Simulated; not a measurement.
# TeLa, PBE with spin-orbit coupling: a self-consistent calculation at fixed positions

Program: an electronic-structure code (development build), plane waves with its own PAW datasets. The cell matches entry 1537884 of the Crystallography Open Database, at 1.044 times its volume per atom.

## Input

Lengths are in Å, energies in eV and positions fractional. Keys for the starting density, mixing and convergence are left out.

```yaml
crystal:
  lattice:
    - [0.0, 3.25790316, 3.25790316]
    - [3.25790316, 0.0, 3.25790316]
    - [3.25790316, 3.25790316, 0.0]
  atoms:
    - { symbol: Te, position: [0.5, 0.5, 0.5] }
    - { symbol: La, position: [0.0, 0.0, 0.0] }
kpoints:
  mp_grid: { grid: [5, 5, 5], shift: [0.0, 0.0, 0.0] }
magnetization:
  noncollinear: true
  spin_orbit: true
scf:
  occupations: { method: fermi_dirac }
hamiltonian:
  pseudopotentials: { kind: paw_fr }
  xc: pbe
basis:
  ecutwfc: 420
```

## Result

- Free energy: -13241.2919 eV per cell, -6620.6459 eV per atom (its zero depends on the PAW datasets)
- Energy extrapolated to zero smearing: -13241.2684 eV per cell
- Valence electrons: 27
- k-points at the start of the run: 10
- Spin: spinor wavefunctions, with every site's spin moment under 0.01 μB

Electrons near each atom are the smooth valence density's integral over a sphere (radii in Å: Te 1.40, La 1.40). The spheres may overlap, only waves up to 11 Å⁻¹ are summed, and the values aren't ionic charges.

| Atom | Electrons |
|---|---|
| Te 1 | 14.25 |
| La 2 | 8.18 |

Long-wave Fourier components of the smooth valence density, as its integral over the cell times exp(-iG·r), in electrons:

| h k l | d, Å | Re | Im |
|---|---|---|---|
| 0 0 1 | 3.762 | -5.69 | 0.00 |
| 0 1 0 | 3.762 | -5.69 | 0.00 |
| 1 0 0 | 3.762 | -5.69 | 0.00 |
| 1 1 1 | 3.762 | -5.69 | 0.00 |
| 0 1 1 | 3.258 | 14.6 | 0.00 |
| 1 0 1 | 3.258 | 14.6 | 0.00 |
| 1 1 0 | 3.258 | 14.6 | 0.00 |
| 0 1 -1 | 2.304 | 9.42 | 0.00 |
| 1 0 -1 | 2.304 | 9.42 | 0.00 |
| 1 1 2 | 2.304 | 9.42 | 0.00 |
| 1 2 1 | 2.304 | 9.42 | 0.00 |
| 1 -1 0 | 2.304 | 9.42 | 0.00 |
| 2 1 1 | 2.304 | 9.42 | 0.00 |
| 0 1 2 | 1.965 | -4.42 | 0.00 |

This state isn't known to be the ground state.
